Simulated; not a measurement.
# PtPbTb, PBE: a self-consistent calculation at fixed positions

Program: an electronic-structure code (development build), plane waves with its own PAW datasets. The cell is a known structure type with other elements put in, then strained and with its atoms displaced. It was generated, and needn't be a real material.

## Input

Lengths are in Å, energies in eV and positions fractional. Keys for the starting density, mixing and convergence are left out.

```yaml
crystal:
  lattice:
    - [0.010969, 3.257433, 3.348329]
    - [3.422044, -0.027074, 3.386373]
    - [3.384991, 3.258423, 0.009979]
  atoms:
    - { symbol: Pt, position: [0.260392, 0.245485, 0.254522] }
    - { symbol: Pb, position: [0.007641, 0.017919, 0.989139] }
    - { symbol: Tb, position: [0.485794, 0.490358, 0.507524] }
kpoints:
  mp_grid: { grid: [5, 5, 5], shift: [0.0, 0.0, 0.5] }
magnetization:
  spin_polarized: false
scf:
  occupations: { method: fermi_dirac }
  lower_state_search: "off"
hamiltonian:
  pseudopotentials: { kind: paw }
  xc: pbe
basis:
  ecutwfc: 420
```

## Result

- Free energy: -34370.2186 eV per cell, -11456.7395 eV per atom (its zero depends on the PAW datasets)
- Energy extrapolated to zero smearing: -34369.8048 eV per cell
- Valence electrons: 51
- k-points at the start of the run: 63
- Spin: not polarised

Electrons near each atom are the smooth valence density's integral over a sphere (radii in Å: Pt 1.40, Pb 1.40, Tb 1.40). The spheres may overlap, only waves up to 11 Å⁻¹ are summed, and the values aren't ionic charges.

| Atom | Electrons |
|---|---|
| Pt 1 | 17.08 |
| Pb 2 | 12.15 |
| Tb 3 | 16.95 |

Long-wave Fourier components of the smooth valence density, as its integral over the cell times exp(-iG·r), in electrons:

| h k l | d, Å | Re | Im |
|---|---|---|---|
| 0 1 0 | 3.899 | -4.04 | -15.2 |
| 1 1 1 | 3.856 | -3.46 | 10.9 |
| 0 0 1 | 3.843 | -4.75 | -11.9 |
| 1 0 0 | 3.841 | -5.20 | -14.8 |
| 0 1 1 | 3.398 | 9.03 | -0.20 |
| 1 1 0 | 3.362 | 8.72 | 1.00 |
| 1 0 1 | 3.271 | 8.82 | 1.78 |
| 1 2 1 | 2.407 | 23.5 | 0.09 |
| 1 0 -1 | 2.373 | 23.2 | 0.34 |
| 1 -1 0 | 2.366 | 23.2 | -0.14 |
| 0 1 -1 | 2.354 | 22.9 | 0.49 |
| 1 1 2 | 2.348 | 22.9 | -0.38 |
| 2 1 1 | 2.335 | 22.5 | -0.04 |
| 0 2 1 | 2.054 | -3.77 | 5.27 |

This state isn't known to be the ground state.
